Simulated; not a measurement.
# La2Ge4Ru2Li, r2SCAN: a self-consistent calculation at fixed positions

Program: an electronic-structure code (development build), plane waves with its own PAW datasets. The cell is a known structure type with other elements put in, at an estimated volume. It was generated, and needn't be a real material.

## Input

Lengths are in Å, energies in eV and positions fractional. Keys for the starting density, mixing and convergence are left out.

```yaml
crystal:
  lattice:
    - [4.138799, 0.0, 0.0]
    - [2.069399, -10.514897, 0.0]
    - [0.0, 0.0, -4.362599]
  atoms:
    - { symbol: La, position: [0.16537, 0.66926, 0.0] }
    - { symbol: La, position: [0.83463, 0.33074, 0.0] }
    - { symbol: Ge, position: [0.05651, 0.88698, 0.5] }
    - { symbol: Ge, position: [0.94349, 0.11302, 0.5] }
    - { symbol: Ge, position: [0.4433, 0.1134, 0.0] }
    - { symbol: Ge, position: [0.5567, 0.8866, 0.0] }
    - { symbol: Ru, position: [0.28647, 0.42706, 0.5] }
    - { symbol: Ru, position: [0.71353, 0.57294, 0.5] }
    - { symbol: Li, position: [0.0, 0.0, 0.0] }
kpoints:
  mp_grid: { grid: [5, 2, 4], shift: [0.0, 0.5, 0.0] }
magnetization:
  spin_polarized: false
scf:
  occupations: { method: fermi_dirac, width: 0.0209 }
  lower_state_search: "off"
hamiltonian:
  pseudopotentials: { kind: paw }
  xc: r2scan
basis:
  ecutwfc: 500
```

## Result

- Free energy: -41726.8913 eV per cell, -4636.3213 eV per atom (its zero depends on the PAW datasets)
- Energy extrapolated to zero smearing: -41726.8845 eV per cell
- Valence electrons: 113
- k-points at the start of the run: 15
- Spin: not polarised

Electrons near each atom are the smooth valence density's integral over a sphere (radii in Å: La 1.40, Ge 1.40, Ru 1.40, Li 1.40). The spheres may overlap, only waves up to 11 Å⁻¹ are summed, and the values aren't ionic charges.

| Atom | Electrons |
|---|---|
| La 1 | 8.27 |
| La 2 | 8.27 |
| Ge 3 | 12.99 |
| Ge 4 | 12.99 |
| Ge 5 | 13.05 |
| Ge 6 | 13.05 |
| Ru 7 | 15.03 |
| Ru 8 | 15.03 |
| Li 9 | 3.73 |

Long-wave Fourier components of the smooth valence density, as its integral over the cell times exp(-iG·r), in electrons:

| h k l | d, Å | Re | Im |
|---|---|---|---|
| 0 1 0 | 10.515 | 6.54 | 0.00 |
| 0 2 0 | 5.257 | 18.0 | 0.00 |
| 0 0 1 | 4.363 | -9.52 | 0.00 |
| 1 1 0 | 4.061 | 2.95 | 0.00 |
| 1 0 0 | 4.061 | 2.95 | 0.00 |
| 0 1 1 | 4.029 | 17.9 | 0.00 |
| 0 1 -1 | 4.029 | 17.9 | 0.00 |
| 1 2 0 | 3.564 | 5.96 | 0.00 |
| 1 -1 0 | 3.564 | 5.96 | 0.00 |
| 0 3 0 | 3.505 | -14.9 | 0.00 |
| 0 2 1 | 3.357 | -16.1 | 0.00 |
| 0 2 -1 | 3.357 | -16.1 | 0.00 |
| 1 0 1 | 2.972 | -26.0 | 0.00 |
| 1 0 -1 | 2.972 | -26.0 | 0.00 |

This state isn't known to be the ground state.
